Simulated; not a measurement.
# Si2Ag2Na, PBE: a self-consistent calculation at fixed positions

Program: an electronic-structure code (development build), plane waves with its own PAW datasets. The cell is a known structure type with other elements put in, then strained and with its atoms displaced. It was generated, and needn't be a real material.

## Input

Lengths are in Å, energies in eV and positions fractional. Keys for the starting density, mixing and convergence are left out.

```yaml
crystal:
  lattice:
    - [0.017348, 4.337462, 0.013006]
    - [4.332462, 0.017348, -0.02172]
    - [2.200889, 2.161845, -5.255961]
  atoms:
    - { symbol: Si, position: [0.467832, 0.460361, 0.210536] }
    - { symbol: Si, position: [0.631542, 0.63235, 0.713286] }
    - { symbol: Ag, position: [0.730657, 0.244661, 0.526633] }
    - { symbol: Ag, position: [0.206543, 0.785754, 0.540864] }
    - { symbol: Na, position: [0.000511, 0.05079, 0.963074] }
kpoints:
  mp_grid: { grid: [5, 5, 4], shift: [0.0, 0.0, 0.5] }
magnetization:
  spin_polarized: false
scf:
  occupations: { method: fermi_dirac }
  lower_state_search: "off"
hamiltonian:
  pseudopotentials: { kind: paw }
  xc: pbe
basis:
  ecutwfc: 420
```

## Result

- Free energy: -17937.7403 eV per cell, -3587.5481 eV per atom (its zero depends on the PAW datasets)
- Energy extrapolated to zero smearing: -17937.7002 eV per cell
- Valence electrons: 55
- k-points at the start of the run: 50
- Spin: not polarised

Electrons near each atom are the smooth valence density's integral over a sphere (radii in Å: Si 1.40, Ag 1.40, Na 1.40). The spheres may overlap, only waves up to 11 Å⁻¹ are summed, and the values aren't ionic charges.

| Atom | Electrons |
|---|---|
| Si 1 | 3.04 |
| Si 2 | 3.66 |
| Ag 3 | 18.33 |
| Ag 4 | 18.28 |
| Na 5 | 8.28 |

Long-wave Fourier components of the smooth valence density, as its integral over the cell times exp(-iG·r), in electrons:

| h k l | d, Å | Re | Im |
|---|---|---|---|
| 0 0 1 | 5.251 | -24.3 | 8.77 |
| 0 1 1 | 4.019 | 0.38 | 1.00 |
| 1 0 0 | 4.017 | 6.35 | 1.47 |
| 1 0 1 | 4.000 | 4.29 | 1.80 |
| 0 1 0 | 3.991 | 7.61 | -1.70 |
| 1 1 1 | 3.078 | -16.9 | 1.52 |
| 1 -1 0 | 3.053 | -15.4 | -5.21 |
| 0 1 2 | 2.736 | 11.9 | -1.37 |
| 1 0 -1 | 2.732 | 4.22 | -2.99 |
| 1 0 2 | 2.716 | 6.58 | 3.07 |
| 0 1 -1 | 2.710 | 4.11 | -3.91 |
| 1 1 2 | 2.659 | 27.0 | -6.13 |
| 1 -1 -1 | 2.652 | 25.6 | 11.2 |
| 1 1 0 | 2.652 | 29.1 | -0.04 |

This state isn't known to be the ground state.
